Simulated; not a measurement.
# MnAgF3, PBE0: a self-consistent calculation at fixed positions

Program: an electronic-structure code (development build), plane waves with its own PAW datasets. The cell is a known structure type with other elements put in, at an estimated volume. It was generated, and needn't be a real material.

## Input

Lengths are in Å, energies in eV and positions fractional. Keys for the starting density, mixing and convergence are left out.

```yaml
crystal:
  lattice:
    - [3.844756, 0.0, 0.0]
    - [0.0, 3.844756, 0.0]
    - [0.0, 0.0, 3.844756]
  atoms:
    - { symbol: Mn, position: [0.5, 0.5, 0.5], spin: 4.5 }
    - { symbol: Ag, position: [0.0, 0.0, 0.0] }
    - { symbol: F, position: [0.5, 0.5, 0.0] }
    - { symbol: F, position: [0.0, 0.5, 0.5] }
    - { symbol: F, position: [0.5, 0.0, 0.5] }
kpoints:
  mp_grid: { grid: [3, 3, 3], shift: [0, 0, 0] }
magnetization:
  spin_polarized: true
scf:
  occupations: { method: fermi_dirac }
  lower_state_search: full
hamiltonian:
  pseudopotentials: { kind: paw }
  xc: pbe0
basis:
  ecutwfc: 420
```

## Result

The hybrid ran on the mesh above. Its free energy and density were then corrected to a 5×5×5 mesh, by adding the change that a PBE run showed between the two meshes.

- Free energy: -13917.1137 eV per cell, -2783.4227 eV per atom (its zero depends on the PAW datasets)
- Valence electrons: 55
- Spin: collinear
- Total spin moment of the cell: about 4.9 μB

Electrons near each atom are the smooth valence density's integral over a sphere (radii in Å: Mn 1.40, Ag 1.40, F 0.96). The spheres may overlap, only waves up to 11 Å⁻¹ are summed, and the values aren't ionic charges. The spin moments are the program's own, from other spheres that don't overlap.

| Atom | Electrons | Spin moment, μB |
|---|---|---|
| Mn 1 | 15.39 | 4.00 |
| Ag 2 | 17.76 | 0.00 |
| F 3 | 6.83 | 0.08 |
| F 4 | 6.83 | 0.08 |
| F 5 | 6.83 | 0.09 |

Long-wave Fourier components of the smooth valence density, as the integral over the cell of the density times exp(-iG·r), in electrons:

| h k l | d, Å | Re | Im |
|---|---|---|---|
| 0 0 1 | 3.845 | -3.13 | 0.00 |
| 0 1 0 | 3.845 | -3.12 | 0.00 |
| 1 0 0 | 3.845 | -3.13 | 0.00 |
| 0 1 1 | 2.719 | 16.4 | 0.00 |
| 0 1 -1 | 2.719 | 16.4 | 0.00 |
| 1 0 1 | 2.719 | 16.4 | 0.00 |
| 1 0 -1 | 2.719 | 16.4 | 0.00 |
| 1 1 0 | 2.719 | 16.4 | 0.00 |
| 1 -1 0 | 2.719 | 16.4 | 0.00 |
| 1 1 1 | 2.220 | 14.7 | 0.00 |
| 1 1 -1 | 2.220 | 14.7 | 0.00 |
| 1 -1 1 | 2.220 | 14.7 | 0.00 |
| 1 -1 -1 | 2.220 | 14.7 | 0.00 |
| 0 0 2 | 1.922 | 27.0 | 0.00 |

This state isn't known to be the ground state. The atoms' spin moments are those before the correction to the finer mesh.
